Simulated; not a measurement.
# Nb2S2P, a composed functional: a self-consistent calculation at fixed positions

Program: an electronic-structure code (development build), plane waves with its own PAW datasets. The cell is a known structure type with other elements put in, at an estimated volume. It was generated, and needn't be a real material.

## Input

Lengths are in Å, energies in eV and positions fractional. Keys for the starting density, mixing and convergence are left out.

```yaml
crystal:
  lattice:
    - [1.709478, 2.960895, 0.0]
    - [-1.709478, 2.960895, 0.0]
    - [0.0, -1.97393, 8.864149]
  atoms:
    - { symbol: Nb, position: [0.374, 0.374, 0.122], spin: 1.0 }
    - { symbol: Nb, position: [0.626, 0.626, 0.878], spin: 1.0 }
    - { symbol: S, position: [0.23, 0.23, 0.69] }
    - { symbol: S, position: [0.77, 0.77, 0.31] }
    - { symbol: P, position: [0.0, 0.0, 0.0] }
kpoints:
  mp_grid: { grid: [4, 4, 1], shift: [0, 0, 0] }
magnetization:
  spin_polarized: true
scf:
  occupations: { method: fermi_dirac }
hamiltonian:
  pseudopotentials: { kind: paw }
  xc:
    exchange: hjs_pbesol
    correlation: pbesol
    exx: { coeff: 0.157, omega: 0.278 }
basis:
  ecutwfc: 420
```

## Result

The hybrid ran on the mesh above. Its free energy and density were then corrected to a 6×6×2 mesh, by adding the change that a PBEsol run showed between the two meshes.

- Free energy: -11535.8804 eV per cell, -2307.1761 eV per atom (its zero depends on the PAW datasets)
- Valence electrons: 43
- k-points at the start of the run: 7
- Spin: collinear, with every site's spin moment under 0.01 μB

Electrons near each atom are the smooth valence density's integral over a sphere (radii in Å: Nb 1.40, S 1.32, P 1.39). The spheres may overlap, only waves up to 11 Å⁻¹ are summed, and the values aren't ionic charges.

| Atom | Electrons |
|---|---|
| Nb 1 | 11.98 |
| Nb 2 | 11.98 |
| S 3 | 5.26 |
| S 4 | 5.26 |
| P 5 | 6.39 |

Long-wave Fourier components of the smooth valence density, as its integral over the cell times exp(-iG·r), in electrons:

| h k l | d, Å | Re | Im |
|---|---|---|---|
| 0 0 1 | 8.864 | 17.5 | 0.00 |
| 0 0 2 | 4.432 | -1.97 | 0.00 |
| 0 0 3 | 2.955 | -2.41 | 0.00 |
| 0 1 0 | 2.943 | -6.93 | 0.00 |
| 1 1 -1 | 2.943 | -6.93 | 0.00 |
| 1 0 0 | 2.943 | -6.93 | 0.00 |
| 1 1 0 | 2.890 | -3.20 | 0.00 |
| 0 1 -1 | 2.890 | -3.21 | 0.00 |
| 1 0 -1 | 2.890 | -3.21 | 0.00 |
| 0 1 1 | 2.705 | -6.77 | 0.00 |
| 1 0 1 | 2.705 | -6.77 | 0.00 |
| 1 1 -2 | 2.705 | -6.77 | 0.00 |
| 0 1 -2 | 2.587 | 11.1 | 0.00 |
| 1 1 1 | 2.587 | 11.1 | 0.00 |

This state isn't known to be the ground state.
